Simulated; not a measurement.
# Zn2P2Ca, r2SCAN: a self-consistent calculation at fixed positions

Program: an electronic-structure code (development build), plane waves with its own PAW datasets. The cell is strained, with displaced atoms. It was generated, and needn't be a real material.

## Input

Lengths are in Å, energies in eV and positions fractional. Keys for the starting density, mixing and convergence are left out.

```yaml
crystal:
  lattice:
    - [2.055669, 3.587456, 0.037926]
    - [-2.070992, 3.596303, 0.024265]
    - [0.023126, 0.060786, 7.016363]
  atoms:
    - { symbol: Zn, position: [0.335162, 0.313228, 0.621535] }
    - { symbol: Zn, position: [0.681108, 0.654355, 0.331045] }
    - { symbol: P, position: [0.31693, 0.34041, 0.274071] }
    - { symbol: P, position: [0.681824, 0.640836, 0.752839] }
    - { symbol: Ca, position: [0.965275, 0.996677, 0.010398] }
kpoints:
  mp_grid: { grid: [5, 5, 3], shift: [0.0, 0.0, 0.5] }
magnetization:
  spin_polarized: false
scf:
  occupations: { method: fermi_dirac, width: 0.0733 }
  lower_state_search: "off"
hamiltonian:
  pseudopotentials: { kind: paw }
  xc: r2scan
basis:
  ecutwfc: 500
```

## Result

- Free energy: -9995.0427 eV per cell, -1999.0085 eV per atom (its zero depends on the PAW datasets)
- Energy extrapolated to zero smearing: -9995.0426 eV per cell
- Valence electrons: 44
- k-points at the start of the run: 38
- Spin: not polarised

Electrons near each atom are the smooth valence density's integral over a sphere (radii in Å: Zn 1.40, P 1.39, Ca 1.40). The spheres may overlap, only waves up to 11 Å⁻¹ are summed, and the values aren't ionic charges.

| Atom | Electrons |
|---|---|
| Zn 1 | 11.23 |
| Zn 2 | 11.31 |
| P 3 | 4.69 |
| P 4 | 4.51 |
| Ca 5 | 8.42 |

Long-wave Fourier components of the smooth valence density, as its integral over the cell times exp(-iG·r), in electrons:

| h k l | d, Å | Re | Im |
|---|---|---|---|
| 0 0 1 | 7.016 | -5.31 | -2.41 |
| 1 1 0 | 3.591 | -6.51 | 0.85 |
| 0 1 0 | 3.585 | -5.36 | -0.94 |
| 1 0 0 | 3.571 | -4.40 | 1.81 |
| 0 0 2 | 3.508 | -2.95 | -1.38 |
| 1 1 1 | 3.220 | 4.13 | -0.18 |
| 1 0 1 | 3.201 | 19.1 | 2.92 |
| 0 1 1 | 3.196 | 19.3 | 4.12 |
| 0 1 -1 | 3.188 | 2.29 | 1.35 |
| 1 1 -1 | 3.175 | 19.4 | -0.48 |
| 1 0 -1 | 3.164 | 2.32 | 3.43 |
| 1 1 2 | 2.531 | 19.2 | 5.29 |
| 1 0 2 | 2.521 | -5.00 | -2.51 |
| 0 1 2 | 2.511 | -3.96 | -5.00 |

This state isn't known to be the ground state.
